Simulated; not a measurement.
# I6PRb2, r2SCAN: a self-consistent calculation at fixed positions

Program: an electronic-structure code (development build), plane waves with its own PAW datasets. The cell is a known structure type with other elements put in, at an estimated volume. It was generated, and needn't be a real material.

## Input

Lengths are in Å, energies in eV and positions fractional. Keys for the starting density, mixing and convergence are left out.

```yaml
crystal:
  lattice:
    - [0.0, 5.665891, 5.665891]
    - [5.665891, 0.0, 5.665891]
    - [5.665891, 5.665891, 0.0]
  atoms:
    - { symbol: I, position: [0.74535, 0.25465, 0.25465] }
    - { symbol: I, position: [0.25465, 0.74535, 0.25465] }
    - { symbol: I, position: [0.25465, 0.74535, 0.74535] }
    - { symbol: I, position: [0.74535, 0.25465, 0.74535] }
    - { symbol: I, position: [0.25465, 0.25465, 0.74535] }
    - { symbol: I, position: [0.74535, 0.74535, 0.25465] }
    - { symbol: P, position: [0.5, 0.5, 0.5] }
    - { symbol: Rb, position: [0.25, 0.25, 0.25] }
    - { symbol: Rb, position: [0.75, 0.75, 0.75] }
kpoints:
  mp_grid: { grid: [3, 3, 3], shift: [0.0, 0.0, 0.0] }
magnetization:
  spin_polarized: false
scf:
  occupations: { method: gaussian, width: 0.2993 }
  lower_state_search: "off"
hamiltonian:
  pseudopotentials: { kind: paw }
  xc: r2scan
basis:
  ecutwfc: 500
```

## Result

- Free energy: -52490.1991 eV per cell, -5832.2443 eV per atom (its zero depends on the PAW datasets)
- Energy extrapolated to zero smearing: -52490.0816 eV per cell
- Valence electrons: 125
- k-points at the start of the run: 4
- Spin: not polarised

Electrons near each atom are the smooth valence density's integral over a sphere (radii in Å: I 1.40, P 1.39, Rb 1.40). The spheres may overlap, only waves up to 11 Å⁻¹ are summed, and the values aren't ionic charges.

| Atom | Electrons |
|---|---|
| I 1 | 15.07 |
| I 2 | 15.07 |
| I 3 | 15.07 |
| I 4 | 15.07 |
| I 5 | 15.07 |
| I 6 | 15.07 |
| P 7 | 4.09 |
| Rb 8 | 7.45 |
| Rb 9 | 7.45 |

Long-wave Fourier components of the smooth valence density, as its integral over the cell times exp(-iG·r), in electrons:

| h k l | d, Å | Re | Im |
|---|---|---|---|
| 0 1 0 | 6.542 | -6.53 | 0.00 |
| 1 0 0 | 6.542 | -6.53 | 0.00 |
| 0 0 1 | 6.542 | -6.53 | 0.00 |
| 1 1 1 | 6.542 | -6.53 | 0.00 |
| 0 1 1 | 5.666 | 18.7 | 0.00 |
| 1 0 1 | 5.666 | 18.7 | 0.00 |
| 1 1 0 | 5.666 | 18.7 | 0.00 |
| 0 1 -1 | 4.006 | -11.2 | 0.00 |
| 1 0 -1 | 4.006 | -11.2 | 0.00 |
| 1 1 2 | 4.006 | -11.2 | 0.00 |
| 1 2 1 | 4.006 | -11.2 | 0.00 |
| 1 -1 0 | 4.006 | -11.2 | 0.00 |
| 2 1 1 | 4.006 | -11.2 | 0.00 |
| 0 1 2 | 3.417 | -1.44 | 0.00 |

This state isn't known to be the ground state.
